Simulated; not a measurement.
# S4Tl2Ag2, BLYP: a self-consistent calculation at fixed positions

Program: an electronic-structure code (development build), plane waves with its own PAW datasets. The cell is a known structure type with other elements put in, at an estimated volume. It was generated, and needn't be a real material.

## Input

Lengths are in Å, energies in eV and positions fractional. Keys for the starting density, mixing and convergence are left out.

```yaml
crystal:
  lattice:
    - [0.0, 0.0, 5.742366]
    - [6.646257, 0.0, 0.0]
    - [3.323129, 5.758317, -2.871183]
  atoms:
    - { symbol: S, position: [0.865, 0.085, 0.23] }
    - { symbol: S, position: [0.635, 0.915, 0.77] }
    - { symbol: S, position: [0.135, 0.315, 0.77] }
    - { symbol: S, position: [0.365, 0.685, 0.23] }
    - { symbol: Tl, position: [0.28, 0.72, 0.56] }
    - { symbol: Tl, position: [0.72, 0.28, 0.44] }
    - { symbol: Ag, position: [0.0, 0.0, 0.0] }
    - { symbol: Ag, position: [0.5, 0.0, 0.0] }
kpoints:
  mp_grid: { grid: [4, 3, 3], shift: [0.5, 0.0, 0.0] }
magnetization:
  spin_polarized: false
scf:
  occupations: { method: gaussian, width: 0.0956 }
  lower_state_search: "off"
hamiltonian:
  pseudopotentials: { kind: paw }
  xc: blyp
basis:
  ecutwfc: 420
```

## Result

- Free energy: -41780.7489 eV per cell, -5222.5936 eV per atom (its zero depends on the PAW datasets)
- Energy extrapolated to zero smearing: -41780.7425 eV per cell
- Valence electrons: 88
- k-points at the start of the run: 12
- Spin: not polarised

Electrons near each atom are the smooth valence density's integral over a sphere (radii in Å: S 1.32, Tl 1.40, Ag 1.40). The spheres may overlap, only waves up to 11 Å⁻¹ are summed, and the values aren't ionic charges.

| Atom | Electrons |
|---|---|
| S 1 | 5.36 |
| S 2 | 5.36 |
| S 3 | 5.36 |
| S 4 | 5.36 |
| Tl 5 | 11.21 |
| Tl 6 | 11.21 |
| Ag 7 | 18.39 |
| Ag 8 | 18.40 |

Long-wave Fourier components of the smooth valence density, as its integral over the cell times exp(-iG·r), in electrons:

| h k l | d, Å | Re | Im |
|---|---|---|---|
| 0 0 1 | 5.758 | 16.2 | 0.00 |
| 0 1 1 | 5.756 | 33.9 | 0.00 |
| 0 1 0 | 5.756 | 33.9 | 0.00 |
| 1 0 0 | 5.139 | -3.74 | 0.00 |
| 1 0 -1 | 5.139 | -3.74 | 0.00 |
| 1 1 0 | 4.345 | 18.3 | 0.00 |
| 1 -1 -1 | 4.345 | 18.3 | 0.00 |
| 1 1 1 | 3.469 | -14.7 | -12.4 |
| 1 -1 -2 | 3.469 | -14.7 | -12.4 |
| 1 1 -1 | 3.469 | -14.7 | 12.4 |
| 1 -1 0 | 3.469 | -14.7 | 12.4 |
| 0 1 2 | 3.324 | 32.8 | 0.00 |
| 0 1 -1 | 3.324 | 32.8 | 0.00 |
| 0 2 1 | 3.323 | 32.3 | 0.00 |

This state isn't known to be the ground state.
